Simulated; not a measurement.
# YRu2Ge2, PBE with spin-orbit coupling: a self-consistent calculation at fixed positions

Program: an electronic-structure code (development build), plane waves with its own PAW datasets. The cell is a known structure type with other elements put in, at an estimated volume. It was generated, and needn't be a real material.

## Input

Lengths are in Å, energies in eV and positions fractional. Keys for the starting density, mixing and convergence are left out.

```yaml
crystal:
  lattice:
    - [0.0, 4.216752, 0.0]
    - [4.216752, 0.0, 0.0]
    - [2.108376, 2.108376, -4.797564]
  atoms:
    - { symbol: "Y", position: [0.0, 0.0, 0.0] }
    - { symbol: Ru, position: [0.75, 0.25, 0.5] }
    - { symbol: Ru, position: [0.25, 0.75, 0.5] }
    - { symbol: Ge, position: [0.354, 0.354, 0.292] }
    - { symbol: Ge, position: [0.646, 0.646, 0.708] }
kpoints:
  mp_grid: { grid: [5, 5, 4], shift: [0.5, 0.5, 0.5] }
magnetization:
  noncollinear: true
  spin_orbit: true
scf:
  occupations: { method: fermi_dirac }
hamiltonian:
  pseudopotentials: { kind: paw_fr }
  xc: pbe
basis:
  ecutwfc: 420
```

## Result

- Free energy: -24202.6832 eV per cell, -4840.5366 eV per atom (its zero depends on the PAW datasets)
- Energy extrapolated to zero smearing: -24202.6546 eV per cell
- Valence electrons: 71
- k-points at the start of the run: 30
- Spin: spinor wavefunctions, with every site's spin moment under 0.01 μB

Electrons near each atom are the smooth valence density's integral over a sphere (radii in Å: Y 1.40, Ru 1.40, Ge 1.40). The spheres may overlap, only waves up to 11 Å⁻¹ are summed, and the values aren't ionic charges.

| Atom | Electrons |
|---|---|
| Y 1 | 8.77 |
| Ru 2 | 15.61 |
| Ru 3 | 15.61 |
| Ge 4 | 13.75 |
| Ge 5 | 13.75 |

Long-wave Fourier components of the smooth valence density, as its integral over the cell times exp(-iG·r), in electrons:

| h k l | d, Å | Re | Im |
|---|---|---|---|
| 0 0 1 | 4.798 | -24.4 | 0.00 |
| 0 1 0 | 3.860 | -6.62 | 0.00 |
| 0 1 1 | 3.860 | -6.62 | 0.00 |
| 1 0 0 | 3.860 | -6.62 | 0.00 |
| 1 0 1 | 3.860 | -6.62 | 0.00 |
| 1 1 1 | 2.982 | 5.13 | 0.00 |
| 1 -1 0 | 2.982 | 5.12 | 0.00 |
| 0 1 2 | 2.548 | 20.4 | 0.00 |
| 0 1 -1 | 2.548 | 20.4 | 0.00 |
| 1 0 2 | 2.548 | 20.4 | 0.00 |
| 1 0 -1 | 2.548 | 20.4 | 0.00 |
| 1 1 0 | 2.532 | 15.8 | 0.00 |
| 1 1 2 | 2.532 | 15.8 | 0.00 |
| 1 -1 1 | 2.532 | 15.8 | 0.00 |

This state isn't known to be the ground state.
